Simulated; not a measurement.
# CsBr3, a composed functional: a self-consistent calculation at fixed positions

Program: an electronic-structure code (development build), plane waves with its own PAW datasets. The cell is a crystal's, with a point defect. It was generated, and needn't be a real material.

## Input

Lengths are in Å, energies in eV and positions fractional. Keys for the starting density, mixing and convergence are left out.

```yaml
crystal:
  lattice:
    - [5.65481, 0.053282, -0.188329]
    - [0.053282, 5.52977, -0.078717]
    - [-0.188329, -0.078717, 5.686059]
  atoms:
    - { symbol: Cs, position: [0.969601, 0.932015, 0.020665] }
    - { symbol: Br, position: [0.954657, 0.561684, 0.426398] }
    - { symbol: Br, position: [0.548156, 0.043746, 0.540101] }
    - { symbol: Br, position: [0.535567, 0.452419, 0.967406] }
kpoints:
  mp_grid: { grid: [3, 3, 3], shift: [0.0, 0.0, 0.5] }
magnetization:
  spin_polarized: false
scf:
  occupations: { method: fermi_dirac }
  lower_state_search: "off"
hamiltonian:
  pseudopotentials: { kind: paw }
  xc: { exchange: { rpw86: 0.89, slater: 0.11 }, correlation: pbesol }
basis:
  ecutwfc: 420
```

## Result

- Free energy: -14126.5430 eV per cell, -3531.6357 eV per atom (its zero depends on the PAW datasets)
- Energy extrapolated to zero smearing: -14126.4283 eV per cell
- Valence electrons: 30
- k-points at the start of the run: 14
- Spin: not polarised

Electrons near each atom are the smooth valence density's integral over a sphere (radii in Å: Cs 1.40, Br 1.40). The spheres may overlap, only waves up to 11 Å⁻¹ are summed, and the values aren't ionic charges.

| Atom | Electrons |
|---|---|
| Cs 1 | 6.67 |
| Br 2 | 5.86 |
| Br 3 | 5.79 |
| Br 4 | 5.81 |

Long-wave Fourier components of the smooth valence density, as its integral over the cell times exp(-iG·r), in electrons:

| h k l | d, Å | Re | Im |
|---|---|---|---|
| 0 0 1 | 5.675 | 1.37 | -0.78 |
| 1 0 0 | 5.645 | 0.91 | 5.57 |
| 0 1 0 | 5.527 | 0.64 | 1.56 |
| 1 0 -1 | 4.141 | 0.71 | 3.92 |
| 0 1 -1 | 4.014 | -1.61 | -1.06 |
| 1 1 0 | 3.985 | 0.27 | 5.74 |
| 1 -1 0 | 3.915 | 0.58 | -5.58 |
| 0 1 1 | 3.907 | 1.19 | 1.72 |
| 1 0 1 | 3.876 | 0.78 | -4.58 |
| 1 1 -1 | 3.368 | 12.0 | -0.82 |
| 1 -1 -1 | 3.263 | 12.3 | -1.13 |
| 1 -1 1 | 3.183 | 10.3 | -0.18 |
| 1 1 1 | 3.164 | 11.0 | 1.24 |
| 0 0 2 | 2.837 | 8.57 | 1.14 |

This state isn't known to be the ground state.
